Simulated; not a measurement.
# Se4Na2Os2, a composed functional: a self-consistent calculation at fixed positions

Program: an electronic-structure code (development build), plane waves with its own PAW datasets. The cell is a known structure type with other elements put in, at an estimated volume. It was generated, and needn't be a real material.

## Input

Lengths are in Å, energies in eV and positions fractional. Keys for the starting density, mixing and convergence are left out.

```yaml
crystal:
  lattice:
    - [0.0, 0.0, 5.616619]
    - [6.500717, 0.0, 0.0]
    - [3.250358, 5.632221, -2.80831]
  atoms:
    - { symbol: Se, position: [0.865, 0.085, 0.23] }
    - { symbol: Se, position: [0.635, 0.915, 0.77] }
    - { symbol: Se, position: [0.135, 0.315, 0.77] }
    - { symbol: Se, position: [0.365, 0.685, 0.23] }
    - { symbol: Na, position: [0.28, 0.72, 0.56] }
    - { symbol: Na, position: [0.72, 0.28, 0.44] }
    - { symbol: Os, position: [0.0, 0.0, 0.0] }
    - { symbol: Os, position: [0.5, 0.0, 0.0] }
kpoints:
  mp_grid: { grid: [4, 3, 3], shift: [0.0, 0.0, 0.0] }
magnetization:
  spin_polarized: false
scf:
  occupations: { method: fermi_dirac, width: 0.0133 }
  lower_state_search: "off"
hamiltonian:
  pseudopotentials: { kind: paw }
  xc: { exchange: { slater: 0.64, pbe: 0.36 }, correlation: lyp }
basis:
  ecutwfc: 420
```

## Result

- Free energy: -46781.1911 eV per cell, -5847.6489 eV per atom (its zero depends on the PAW datasets)
- Energy extrapolated to zero smearing: -46781.1899 eV per cell
- Valence electrons: 114
- k-points at the start of the run: 14
- Spin: not polarised

Electrons near each atom are the smooth valence density's integral over a sphere (radii in Å: Se 1.40, Na 1.40, Os 1.40). The spheres may overlap, only waves up to 11 Å⁻¹ are summed, and the values aren't ionic charges.

| Atom | Electrons |
|---|---|
| Se 1 | 15.43 |
| Se 2 | 15.44 |
| Se 3 | 15.43 |
| Se 4 | 15.44 |
| Na 5 | 8.46 |
| Na 6 | 8.46 |
| Os 7 | 15.28 |
| Os 8 | 15.25 |

Long-wave Fourier components of the smooth valence density, as its integral over the cell times exp(-iG·r), in electrons:

| h k l | d, Å | Re | Im |
|---|---|---|---|
| 0 0 1 | 5.632 | 19.1 | 0.00 |
| 0 1 0 | 5.630 | 36.9 | 0.00 |
| 0 1 1 | 5.630 | 36.9 | 0.00 |
| 1 0 0 | 5.026 | -2.87 | 0.00 |
| 1 0 -1 | 5.026 | -2.87 | 0.00 |
| 1 1 0 | 4.250 | 14.9 | 0.00 |
| 1 -1 -1 | 4.250 | 14.9 | 0.00 |
| 1 1 -1 | 3.393 | -12.9 | 44.1 |
| 1 -1 -2 | 3.393 | -12.9 | -44.1 |
| 1 1 1 | 3.393 | -12.9 | -44.1 |
| 1 -1 0 | 3.393 | -12.9 | 44.1 |
| 0 1 -1 | 3.251 | 18.7 | 0.00 |
| 0 1 2 | 3.251 | 18.7 | 0.00 |
| 0 2 1 | 3.250 | -3.67 | 0.00 |

This state isn't known to be the ground state.
